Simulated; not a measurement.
# Si2CeNi2, r2SCAN +U: a self-consistent calculation at fixed positions

Program: an electronic-structure code (development build), plane waves with its own PAW datasets. The cell is a known structure type with other elements put in, then strained and with its atoms displaced. It was generated, and needn't be a real material.

## Input

Lengths are in Å, energies in eV and positions fractional. Keys for the starting density, mixing and convergence are left out.

```yaml
crystal:
  lattice:
    - [-0.07461, 3.86919, -0.019061]
    - [3.902806, -0.07461, 0.117315]
    - [1.767144, 1.921166, -4.913461]
  atoms:
    - { symbol: Si, position: [0.369398, 0.345969, 0.254699] }
    - { symbol: Si, position: [0.566341, 0.598204, 0.765292] }
    - { symbol: Ce, position: [0.008315, 0.983066, 0.990823] }
    - { symbol: Ni, position: [0.706292, 0.238941, 0.517985] }
    - { symbol: Ni, position: [0.226303, 0.737077, 0.502672] }
kpoints:
  mp_grid: { grid: [5, 5, 4], shift: [0.0, 0.0, 0.5] }
magnetization:
  spin_polarized: false
scf:
  occupations: { method: gaussian, width: 0.1017 }
hamiltonian:
  pseudopotentials: { kind: paw }
  xc: r2scan
  hubbard:
    projectors: all-electron-ortho-atomic
    sites:
      - { species: Ce, l: f, u_eff: 2.47 }
      - { species: Ni, l: d, u_eff: 4.43 }
basis:
  ecutwfc: 500
```

## Result

- Free energy: -19556.6899 eV per cell, -3911.3380 eV per atom (its zero depends on the PAW datasets)
- Energy extrapolated to zero smearing: -19556.6795 eV per cell
- Valence electrons: 56
- k-points at the start of the run: 50
- Spin: not polarised

Electrons near each atom are the smooth valence density's integral over a sphere (radii in Å: Si 1.40, Ce 1.40, Ni 1.38). The spheres may overlap, only waves up to 11 Å⁻¹ are summed, and the values aren't ionic charges.

| Atom | Electrons |
|---|---|
| Si 1 | 3.77 |
| Si 2 | 3.88 |
| Ce 3 | 9.37 |
| Ni 4 | 18.15 |
| Ni 5 | 18.12 |

Eigenvalues of the Hubbard occupation matrices (for one spin):

- Ce 3 4f: 0.03 0.03 0.03 0.04 0.07 0.08 0.13
- Ni 4 3d: 0.88 0.89 0.90 0.92 0.92
- Ni 5 3d: 0.88 0.89 0.90 0.92 0.92

Long-wave Fourier components of the smooth valence density, as its integral over the cell times exp(-iG·r), in electrons:

| h k l | d, Å | Re | Im |
|---|---|---|---|
| 0 0 1 | 4.956 | -23.9 | 2.57 |
| 0 1 0 | 3.701 | 3.46 | 0.20 |
| 1 0 1 | 3.612 | 4.35 | -0.23 |
| 1 0 0 | 3.593 | 1.36 | -1.28 |
| 0 1 1 | 3.554 | 4.93 | 0.68 |
| 1 -1 0 | 2.798 | -20.7 | -4.18 |
| 1 1 1 | 2.694 | -20.5 | -4.86 |
| 0 1 -1 | 2.597 | 3.11 | 0.23 |
| 1 0 2 | 2.522 | 4.77 | 0.32 |
| 1 0 -1 | 2.502 | 6.19 | 0.57 |
| 1 -1 1 | 2.489 | 27.5 | 1.50 |
| 0 0 2 | 2.478 | 26.2 | -2.69 |
| 0 1 2 | 2.449 | 0.84 | 0.79 |
| 1 1 0 | 2.403 | 26.0 | 7.04 |

This state isn't known to be the ground state.
